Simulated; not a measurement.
# Ca2Br2F2, r2SCAN: a self-consistent calculation at fixed positions

Program: an electronic-structure code (development build), plane waves with its own PAW datasets. The cell is a known structure type with other elements put in, then strained and with its atoms displaced. It was generated, and needn't be a real material.

## Input

Lengths are in Å, energies in eV and positions fractional. Keys for the starting density, mixing and convergence are left out.

```yaml
crystal:
  lattice:
    - [4.113305, 0.082685, -0.003204]
    - [0.082685, 3.961554, 0.086558]
    - [-0.00561, 0.151554, 7.263884]
  atoms:
    - { symbol: Ca, position: [0.203013, 0.273087, 0.20936] }
    - { symbol: Ca, position: [0.72369, 0.756511, 0.825246] }
    - { symbol: Br, position: [0.277774, 0.196402, 0.609516] }
    - { symbol: Br, position: [0.730756, 0.777814, 0.343634] }
    - { symbol: F, position: [0.779495, 0.294607, 0.943209] }
    - { symbol: F, position: [0.317256, 0.723616, 0.015896] }
kpoints:
  mp_grid: { grid: [5, 5, 3], shift: [0.5, 0.0, 0.5] }
magnetization:
  spin_polarized: false
scf:
  occupations: { method: fermi_dirac, width: 0.0706 }
  lower_state_search: "off"
hamiltonian:
  pseudopotentials: { kind: paw }
  xc: r2scan
basis:
  ecutwfc: 500
```

## Result

- Free energy: -10861.3790 eV per cell, -1810.2298 eV per atom (its zero depends on the PAW datasets)
- Energy extrapolated to zero smearing: -10861.3790 eV per cell
- Valence electrons: 48
- k-points at the start of the run: 38
- Spin: not polarised

Electrons near each atom are the smooth valence density's integral over a sphere (radii in Å: Ca 1.40, Br 1.40, F 0.96). The spheres may overlap, only waves up to 11 Å⁻¹ are summed, and the values aren't ionic charges.

| Atom | Electrons |
|---|---|
| Ca 1 | 8.36 |
| Ca 2 | 8.62 |
| Br 3 | 6.19 |
| Br 4 | 6.20 |
| F 5 | 6.78 |
| F 6 | 6.76 |

Long-wave Fourier components of the smooth valence density, as the integral over the cell of the density times exp(-iG·r), in electrons:

| h k l | d, Å | Re | Im |
|---|---|---|---|
| 0 0 1 | 7.259 | 11.1 | -0.12 |
| 1 0 0 | 4.111 | -1.85 | 0.69 |
| 0 1 0 | 3.956 | -1.27 | 0.40 |
| 0 0 2 | 3.629 | 0.34 | 4.61 |
| 1 0 -1 | 3.581 | 7.82 | 4.42 |
| 1 0 1 | 3.572 | -9.16 | 0.10 |
| 0 1 1 | 3.538 | -7.65 | 3.42 |
| 0 1 -1 | 3.413 | -0.25 | 1.58 |
| 1 1 0 | 2.911 | -6.10 | -5.64 |
| 1 -1 0 | 2.794 | 4.76 | 5.31 |
| 0 1 2 | 2.733 | -8.21 | 0.69 |
| 1 1 1 | 2.730 | 9.84 | -1.83 |
| 1 0 -2 | 2.725 | 13.2 | -0.66 |
| 1 0 2 | 2.717 | -17.5 | -1.07 |

This state isn't known to be the ground state.
